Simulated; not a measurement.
# Ru2In8Mg2, r2SCAN with spin-orbit coupling: a self-consistent calculation at fixed positions

Program: an electronic-structure code (development build), plane waves with its own PAW datasets. The cell is a known structure type with other elements put in, then strained and with its atoms displaced. It was generated, and needn't be a real material.

## Input

Lengths are in Å, energies in eV and positions fractional. Keys for the starting density, mixing and convergence are left out.

```yaml
crystal:
  lattice:
    - [-0.020354, 6.74271, 0.012139]
    - [6.725948, -0.020354, -0.007312]
    - [3.358855, 3.35112, -5.582189]
  atoms:
    - { symbol: Ru, position: [0.235659, 0.263378, 0.490322] }
    - { symbol: Ru, position: [0.756007, 0.736503, 0.4913] }
    - { symbol: In, position: [0.69083, 0.539834, 0.296249] }
    - { symbol: In, position: [0.501325, 0.014534, 0.283669] }
    - { symbol: In, position: [0.013646, 0.18657, 0.275905] }
    - { symbol: In, position: [0.206967, 0.704895, 0.266391] }
    - { symbol: In, position: [0.776625, 0.274951, 0.741662] }
    - { symbol: In, position: [0.958, 0.771897, 0.749813] }
    - { symbol: In, position: [0.47729, 0.976771, 0.728529] }
    - { symbol: In, position: [0.304047, 0.498006, 0.693039] }
    - { symbol: Mg, position: [0.986856, 0.007442, 0.0021] }
    - { symbol: Mg, position: [0.517169, 0.49238, 0.003558] }
kpoints:
  mp_grid: { grid: [3, 3, 3], shift: [0.5, 0.5, 0.0] }
magnetization:
  noncollinear: true
  spin_orbit: true
scf:
  occupations: { method: cold, width: 0.2201 }
hamiltonian:
  pseudopotentials: { kind: paw_fr }
  xc: r2scan
basis:
  ecutwfc: 500
```

## Result

- Free energy: -60439.3187 eV per cell, -5036.6099 eV per atom (its zero depends on the PAW datasets)
- Energy extrapolated to zero smearing: -60439.3198 eV per cell
- Valence electrons: 156
- k-points at the start of the run: 14
- Spin: spinor wavefunctions, with every site's spin moment under 0.01 μB

Electrons near each atom are the smooth valence density's integral over a sphere (radii in Å: Ru 1.40, In 1.40, Mg 1.40). The spheres may overlap, only waves up to 11 Å⁻¹ are summed, and the values aren't ionic charges.

| Atom | Electrons |
|---|---|
| Ru 1 | 15.15 |
| Ru 2 | 15.26 |
| In 3 | 11.64 |
| In 4 | 11.53 |
| In 5 | 11.49 |
| In 6 | 11.56 |
| In 7 | 11.55 |
| In 8 | 11.51 |
| In 9 | 11.49 |
| In 10 | 11.57 |
| Mg 11 | 9.08 |
| Mg 12 | 9.07 |

Long-wave Fourier components of the smooth valence density, as its integral over the cell times exp(-iG·r), in electrons:

| h k l | d, Å | Re | Im |
|---|---|---|---|
| 1 0 0 | 5.782 | -1.38 | 2.30 |
| 0 1 1 | 5.767 | 5.74 | -1.63 |
| 1 0 1 | 5.763 | -1.81 | 2.26 |
| 0 1 0 | 5.756 | -1.20 | 2.79 |
| 0 0 1 | 5.585 | -24.1 | -1.80 |
| 1 -1 0 | 4.776 | 20.0 | 0.79 |
| 1 1 1 | 4.747 | 17.0 | 1.34 |
| 1 -1 -1 | 3.637 | -6.55 | 1.72 |
| 1 -1 1 | 3.623 | -5.55 | -7.18 |
| 1 1 0 | 3.619 | -3.20 | -0.59 |
| 1 1 2 | 3.615 | -0.43 | -5.01 |
| 2 0 1 | 3.371 | 11.5 | -0.35 |
| 0 2 1 | 3.363 | 7.30 | 0.83 |
| 1 0 -1 | 3.264 | 4.69 | 3.22 |

This state isn't known to be the ground state.
